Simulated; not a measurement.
# F6K2Br, a composed functional: a self-consistent calculation at fixed positions

Program: an electronic-structure code (development build), plane waves with its own PAW datasets. The cell is a known structure type with other elements put in, at an estimated volume. It was generated, and needn't be a real material.

## Input

Lengths are in Å, energies in eV and positions fractional. Keys for the starting density, mixing and convergence are left out.

```yaml
crystal:
  lattice:
    - [6.086734, 0.0, 0.0]
    - [-3.043367, 5.271268, 0.0]
    - [0.0, 0.0, 4.889954]
  atoms:
    - { symbol: F, position: [0.1626, 0.8374, 0.226] }
    - { symbol: F, position: [0.1626, 0.3252, 0.226] }
    - { symbol: F, position: [0.6748, 0.8374, 0.226] }
    - { symbol: F, position: [0.8374, 0.1626, 0.774] }
    - { symbol: F, position: [0.3252, 0.1626, 0.774] }
    - { symbol: F, position: [0.8374, 0.6748, 0.774] }
    - { symbol: K, position: [0.3333, 0.6667, 0.7088] }
    - { symbol: K, position: [0.6667, 0.3333, 0.2912] }
    - { symbol: Br, position: [0.0, 0.0, 0.0] }
kpoints:
  mp_grid: { grid: [2, 2, 2], shift: [0, 0, 0] }
magnetization:
  spin_polarized: false
scf:
  occupations: { method: gaussian, width: 0.0938 }
hamiltonian:
  pseudopotentials: { kind: paw }
  xc: { exchange: pbesol, correlation: pbesol, exx: { coeff: 0.449 } }
basis:
  ecutwfc: 420
```

## Result

The hybrid ran on the mesh above. Its free energy and density were then corrected to a 4×4×4 mesh, by adding the change that a PBEsol run showed between the two meshes.

- Free energy: -10643.5665 eV per cell, -1182.6185 eV per atom (its zero depends on the PAW datasets)
- Valence electrons: 67
- k-points at the start of the run: 6
- Spin: not polarised

Electrons near each atom are the smooth valence density's integral over a sphere (radii in Å: F 0.96, K 1.40, Br 1.40). The spheres may overlap, only waves up to 11 Å⁻¹ are summed, and the values aren't ionic charges.

| Atom | Electrons |
|---|---|
| F 1 | 6.68 |
| F 2 | 6.68 |
| F 3 | 6.68 |
| F 4 | 6.68 |
| F 5 | 6.68 |
| F 6 | 6.68 |
| K 7 | 7.78 |
| K 8 | 7.78 |
| Br 9 | 6.00 |

Long-wave Fourier components of the smooth valence density, as its integral over the cell times exp(-iG·r), in electrons:

| h k l | d, Å | Re | Im |
|---|---|---|---|
| 0 1 0 | 5.271 | 5.36 | 0.00 |
| 1 0 0 | 5.271 | 5.36 | 0.00 |
| 1 -1 0 | 5.271 | 5.37 | 0.00 |
| 0 0 1 | 4.890 | 6.69 | 0.00 |
| 0 1 1 | 3.585 | 5.49 | 0.00 |
| 0 1 -1 | 3.585 | 5.68 | 0.00 |
| 1 0 1 | 3.585 | 5.68 | 0.00 |
| 1 0 -1 | 3.585 | 5.49 | 0.00 |
| 1 -1 1 | 3.585 | 5.52 | 0.00 |
| 1 -1 -1 | 3.585 | 5.67 | 0.00 |
| 1 1 0 | 3.043 | 1.72 | 0.00 |
| 1 -2 0 | 3.043 | 1.72 | 0.00 |
| 2 -1 0 | 3.043 | 1.72 | 0.00 |
| 0 2 0 | 2.636 | -17.7 | 0.00 |

This state isn't known to be the ground state.
